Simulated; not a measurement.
# TeMg, a composed functional: a self-consistent calculation at fixed positions

Program: an electronic-structure code (development build), plane waves with its own PAW datasets. The cell is a known structure type with other elements put in, at an estimated volume, with no exact symmetry. It was generated, and needn't be a real material.

## Input

Lengths are in Å, energies in eV and positions fractional. Keys for the starting density, mixing and convergence are left out.

```yaml
crystal:
  lattice:
    - [-0.05791732, 3.14244929, 3.09088917]
    - [3.0253396, -0.05873771, 3.09170956]
    - [2.97235956, 3.09028963, -0.00575766]
  atoms:
    - { symbol: Te, position: [0.038046, 0.982908, 0.986425] }
    - { symbol: Mg, position: [0.2618, 0.25306, 0.232297] }
kpoints:
  mp_grid: { grid: [5, 5, 5], shift: [0.0, 0.5, 0.5] }
magnetization:
  spin_polarized: false
scf:
  occupations: { method: fermi_dirac, width: 0.0755 }
  lower_state_search: "off"
hamiltonian:
  pseudopotentials: { kind: paw }
  xc: { exchange: { pbe: 0.65, b88: 0.35 }, correlation: lyp }
basis:
  ecutwfc: 420
```

## Result

- Free energy: -8910.4970 eV per cell, -4455.2485 eV per atom (its zero depends on the PAW datasets)
- Energy extrapolated to zero smearing: -8910.4970 eV per cell
- Valence electrons: 26
- k-points at the start of the run: 63
- Spin: not polarised

Electrons near each atom are the smooth valence density's integral over a sphere (radii in Å: Te 1.40, Mg 1.40). The spheres may overlap, only waves up to 11 Å⁻¹ are summed, and the values aren't ionic charges.

| Atom | Electrons |
|---|---|
| Te 1 | 14.38 |
| Mg 2 | 9.12 |

Long-wave Fourier components of the smooth valence density, as its integral over the cell times exp(-iG·r), in electrons:

| h k l | d, Å | Re | Im |
|---|---|---|---|
| 0 1 0 | 3.609 | 10.8 | -6.44 |
| 1 0 0 | 3.608 | 10.1 | -10.2 |
| 0 0 1 | 3.527 | 11.6 | -6.60 |
| 1 1 1 | 3.518 | 10.6 | 7.05 |
| 1 0 1 | 3.144 | 2.50 | -1.78 |
| 1 1 0 | 3.094 | 2.47 | -0.62 |
| 0 1 1 | 3.026 | 2.24 | 1.17 |
| 1 -1 0 | 2.221 | 12.5 | -2.64 |
| 0 1 -1 | 2.208 | 12.8 | -0.65 |
| 2 1 1 | 2.203 | 12.6 | -2.24 |
| 1 0 -1 | 2.165 | 12.2 | -3.22 |
| 1 2 1 | 2.162 | 12.6 | 0.39 |
| 1 1 2 | 2.142 | 12.4 | 1.03 |
| 1 -1 1 | 1.907 | 5.65 | -6.97 |

This state isn't known to be the ground state.
